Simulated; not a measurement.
# TiTm, r2SCAN: a self-consistent calculation at fixed positions

Program: an electronic-structure code (development build), plane waves with its own PAW datasets. The cell is a known structure type with other elements put in, then strained and with its atoms displaced. It was generated, and needn't be a real material.

## Input

Lengths are in Å, energies in eV and positions fractional. Keys for the starting density, mixing and convergence are left out.

```yaml
crystal:
  lattice:
    - [3.698973, 0.022018, 0.158147]
    - [0.022018, 3.717254, 0.014942]
    - [0.158147, 0.014942, 3.601076]
  atoms:
    - { symbol: Ti, position: [0.000905, 0.030046, 0.030572] }
    - { symbol: Tm, position: [0.46241, 0.492115, 0.463345] }
kpoints:
  mp_grid: { grid: [5, 5, 5], shift: [0.0, 0.0, 0.0] }
magnetization:
  spin_polarized: false
scf:
  occupations: { method: tetrahedron }
  lower_state_search: standard
hamiltonian:
  pseudopotentials: { kind: paw }
  xc: r2scan
basis:
  ecutwfc: 500
```

## Result

- Free energy: -15425.1541 eV per cell, -7712.5770 eV per atom (its zero depends on the PAW datasets)
- Valence electrons: 35
- k-points at the start of the run: 63
- Spin: not polarised

Electrons near each atom are the smooth valence density's integral over a sphere (radii in Å: Ti 1.40, Tm 1.40). The spheres may overlap, only waves up to 11 Å⁻¹ are summed, and the values aren't ionic charges.

| Atom | Electrons |
|---|---|
| Ti 1 | 10.63 |
| Tm 2 | 20.96 |

Long-wave Fourier components of the smooth valence density, as its integral over the cell times exp(-iG·r), in electrons:

| h k l | d, Å | Re | Im |
|---|---|---|---|
| 0 1 0 | 3.717 | -9.29 | -2.46 |
| 1 0 0 | 3.688 | -8.65 | -4.15 |
| 0 0 1 | 3.591 | -8.77 | -5.52 |
| 1 0 1 | 2.692 | 19.6 | 5.34 |
| 1 1 0 | 2.633 | 20.2 | 2.86 |
| 1 -1 0 | 2.603 | 20.4 | 3.83 |
| 0 1 1 | 2.592 | 19.7 | 1.63 |
| 0 1 -1 | 2.573 | 20.3 | -2.56 |
| 1 0 -1 | 2.469 | 19.8 | 1.20 |
| 1 1 1 | 2.195 | -6.12 | -8.26 |
| 1 -1 1 | 2.166 | -6.23 | -5.13 |
| 1 1 -1 | 2.059 | -7.02 | -0.66 |
| 1 -1 -1 | 2.054 | -7.36 | 2.34 |
| 0 2 0 | 1.859 | 15.0 | -0.57 |

This state isn't known to be the ground state.
